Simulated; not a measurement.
# Au2Sm2, PBE: a self-consistent calculation at fixed positions

Program: an electronic-structure code (development build), plane waves with its own PAW datasets. The cell is strained, with displaced atoms. It was generated, and needn't be a real material.

## Input

Lengths are in Å, energies in eV and positions fractional. Keys for the starting density, mixing and convergence are left out.

```yaml
crystal:
  lattice:
    - [3.590609, 0.025662, -3.583901]
    - [0.030075, 3.631739, 0.004413]
    - [3.595722, 0.034488, 3.589013]
  atoms:
    - { symbol: Au, position: [0.033198, 0.961647, 0.978744] }
    - { symbol: Au, position: [0.417968, 0.973574, 0.559683] }
    - { symbol: Sm, position: [0.990545, 0.541732, 0.481012] }
    - { symbol: Sm, position: [0.490428, 0.557319, 0.01285] }
kpoints:
  mp_grid: { grid: [4, 5, 4], shift: [0.5, 0.5, 0.0] }
magnetization:
  spin_polarized: false
scf:
  occupations: { method: fermi_dirac }
  lower_state_search: "off"
hamiltonian:
  pseudopotentials: { kind: paw }
  xc: pbe
basis:
  ecutwfc: 420
```

## Result

- Free energy: -42781.2328 eV per cell, -10695.3082 eV per atom (its zero depends on the PAW datasets)
- Energy extrapolated to zero smearing: -42780.4630 eV per cell
- Valence electrons: 70
- k-points at the start of the run: 40
- Spin: not polarised

Electrons near each atom are the smooth valence density's integral over a sphere (radii in Å: Au 1.40, Sm 1.40). The spheres may overlap, only waves up to 11 Å⁻¹ are summed, and the values aren't ionic charges.

| Atom | Electrons |
|---|---|
| Au 1 | 17.97 |
| Au 2 | 17.99 |
| Sm 3 | 13.81 |
| Sm 4 | 13.82 |

Long-wave Fourier components of the smooth valence density, as its integral over the cell times exp(-iG·r), in electrons:

| h k l | d, Å | Re | Im |
|---|---|---|---|
| 0 0 1 | 5.080 | 1.02 | 5.45 |
| 1 0 0 | 5.073 | 1.73 | -11.2 |
| 0 1 0 | 3.631 | 7.14 | 11.8 |
| 1 0 1 | 3.593 | 6.68 | -0.73 |
| 1 0 -1 | 3.586 | 1.04 | 5.16 |
| 0 1 1 | 2.973 | 0.17 | 9.07 |
| 1 1 0 | 2.967 | 2.39 | -7.68 |
| 1 -1 0 | 2.939 | -0.77 | -8.10 |
| 0 1 -1 | 2.936 | 1.30 | -5.44 |
| 1 1 1 | 2.575 | 33.5 | 1.33 |
| 1 -1 -1 | 2.555 | 29.2 | 6.06 |
| 1 1 -1 | 2.549 | 28.6 | 3.75 |
| 0 0 2 | 2.540 | 30.9 | -3.58 |
| 2 0 0 | 2.537 | 28.4 | 6.17 |

This state isn't known to be the ground state.
